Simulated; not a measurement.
# Ca2O6Sn2, PBE: a self-consistent calculation at fixed positions

Program: an electronic-structure code (development build), plane waves with its own PAW datasets. The cell matches entry 1541644 of the Crystallography Open Database, at 0.994 times its volume per atom.

## Input

Lengths are in Å, energies in eV and positions fractional. Keys for the starting density, mixing and convergence are left out.

```yaml
crystal:
  lattice:
    - [0.0, 3.936562, 3.936562]
    - [3.936562, 0.0, 3.936562]
    - [3.936562, 3.936562, 0.0]
  atoms:
    - { symbol: Ca, position: [0.0, 0.0, 0.0] }
    - { symbol: O, position: [0.0, 0.0, 0.5] }
    - { symbol: O, position: [0.5, 0.5, 0.0] }
    - { symbol: O, position: [0.5, 0.0, 0.0] }
    - { symbol: O, position: [0.0, 0.5, 0.5] }
    - { symbol: O, position: [0.5, 0.0, 0.5] }
    - { symbol: O, position: [0.0, 0.5, 0.0] }
    - { symbol: Ca, position: [0.5, 0.5, 0.5] }
    - { symbol: Sn, position: [0.25, 0.25, 0.25] }
    - { symbol: Sn, position: [0.75, 0.75, 0.75] }
kpoints:
  mp_grid: { grid: [4, 4, 4], shift: [0.0, 0.0, 0.0] }
magnetization:
  spin_polarized: false
scf:
  occupations: { method: fermi_dirac }
  lower_state_search: "off"
hamiltonian:
  pseudopotentials: { kind: paw }
  xc: pbe
basis:
  ecutwfc: 420
```

## Result

- Free energy: -19091.7601 eV per cell, -1909.1760 eV per atom (its zero depends on the PAW datasets)
- Energy extrapolated to zero smearing: -19091.7601 eV per cell
- Valence electrons: 84
- k-points at the start of the run: 8
- Spin: not polarised

Electrons near each atom are the smooth valence density's integral over a sphere (radii in Å: Ca 1.40, O 0.95, Sn 1.40). The spheres may overlap, only waves up to 11 Å⁻¹ are summed, and the values aren't ionic charges.

| Atom | Electrons |
|---|---|
| Ca 1 | 8.33 |
| O 2 | 5.81 |
| O 3 | 5.81 |
| O 4 | 5.81 |
| O 5 | 5.81 |
| O 6 | 5.81 |
| O 7 | 5.81 |
| Ca 8 | 8.33 |
| Sn 9 | 13.37 |
| Sn 10 | 13.37 |

Long-wave Fourier components of the smooth valence density, as the integral over the cell of the density times exp(-iG·r), in electrons:

| h k l | d, Å | Re | Im |
|---|---|---|---|
| 0 1 1 | 3.937 | -16.3 | 0.00 |
| 1 0 1 | 3.937 | -16.3 | 0.00 |
| 1 1 0 | 3.937 | -16.3 | 0.00 |
| 1 1 2 | 2.784 | 16.9 | 0.00 |
| 1 -1 0 | 2.784 | 16.9 | 0.00 |
| 0 1 -1 | 2.784 | 16.9 | 0.00 |
| 1 0 -1 | 2.784 | 16.9 | 0.00 |
| 1 2 1 | 2.784 | 16.9 | 0.00 |
| 2 1 1 | 2.784 | 16.9 | 0.00 |
| 2 2 2 | 2.273 | 17.6 | 0.00 |
| 0 0 2 | 2.273 | 17.6 | 0.00 |
| 0 2 0 | 2.273 | 17.6 | 0.00 |
| 2 0 0 | 2.273 | 17.6 | 0.00 |
| 0 2 2 | 1.968 | 35.4 | 0.00 |

This state isn't known to be the ground state.
